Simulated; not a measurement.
# FeSnAg2S4, r2SCAN: a self-consistent calculation at fixed positions

Program: an electronic-structure code (development build), plane waves with its own PAW datasets. The cell is a slab in vacuum. It was generated, and needn't be a real material.

## Input

Lengths are in Å, energies in eV and positions fractional. Keys for the starting density, mixing and convergence are left out.

```yaml
crystal:
  lattice:
    - [5.646544, 0.0, 0.0]
    - [2.727133, -6.159324, 0.0]
    - [0.0, 0.0, 21.24143608]
  atoms:
    - { symbol: Fe, position: [0.783203, 0.437653, 0.59983873] }
    - { symbol: Sn, position: [0.393557, 0.216424, 0.48067649] }
    - { symbol: Ag, position: [0.070421, 0.817768, 0.55117163] }
    - { symbol: Ag, position: [0.775359, 0.562795, 0.42181105] }
    - { symbol: S, position: [0.297991, 0.866506, 0.4707759] }
    - { symbol: S, position: [0.570104, 0.271838, 0.40016127] }
    - { symbol: S, position: [0.701756, 0.089485, 0.59082463] }
    - { symbol: S, position: [0.01064, 0.479692, 0.51051938] }
kpoints:
  mp_grid: { grid: [4, 3, 1], shift: [0.5, 0.0, 0.0] }
magnetization:
  spin_polarized: false
scf:
  occupations: { method: fermi_dirac, width: 0.0192 }
  lower_state_search: "off"
hamiltonian:
  pseudopotentials: { kind: paw }
  xc: r2scan
efield:
  axis: 3
  dipole_correction: true
  amplitude: -0.036
basis:
  ecutwfc: 500
```

## Result

- Free energy: -29349.4789 eV per cell, -3668.6849 eV per atom (its zero depends on the PAW datasets)
- Energy extrapolated to zero smearing: -29349.4765 eV per cell
- Valence electrons: 92
- k-points at the start of the run: 6
- Spin: not polarised

Electrons near each atom are the smooth valence density's integral over a sphere (radii in Å: Fe 1.40, Sn 1.40, Ag 1.40, S 1.32). The spheres may overlap, only waves up to 11 Å⁻¹ are summed, and the values aren't ionic charges.

| Atom | Electrons |
|---|---|
| Fe 1 | 14.93 |
| Sn 2 | 12.54 |
| Ag 3 | 18.24 |
| Ag 4 | 18.01 |
| S 5 | 5.29 |
| S 6 | 5.49 |
| S 7 | 5.24 |
| S 8 | 5.61 |

Long-wave Fourier components of the smooth valence density, as its integral over the cell times exp(-iG·r), in electrons:

| h k l | d, Å | Re | Im |
|---|---|---|---|
| 0 0 1 | 21.241 | -82.4 | 3.70 |
| 0 0 2 | 10.621 | 57.4 | -5.69 |
| 0 0 3 | 7.080 | -25.9 | 5.15 |
| 0 1 0 | 6.159 | -17.3 | 0.28 |
| 0 1 1 | 5.916 | 13.1 | 2.02 |
| 0 1 -1 | 5.916 | 14.6 | -4.49 |
| 0 1 2 | 5.328 | -2.87 | -3.06 |
| 0 1 -2 | 5.328 | -7.06 | 9.62 |
| 0 0 4 | 5.310 | -1.84 | -2.49 |
| 1 0 0 | 5.163 | 9.03 | 17.4 |
| 1 1 0 | 5.102 | -0.54 | -5.67 |
| 1 0 1 | 5.017 | -9.61 | -3.94 |
| 1 0 -1 | 5.017 | -7.42 | -20.6 |
| 1 1 1 | 4.961 | -0.54 | 12.3 |

This state isn't known to be the ground state.
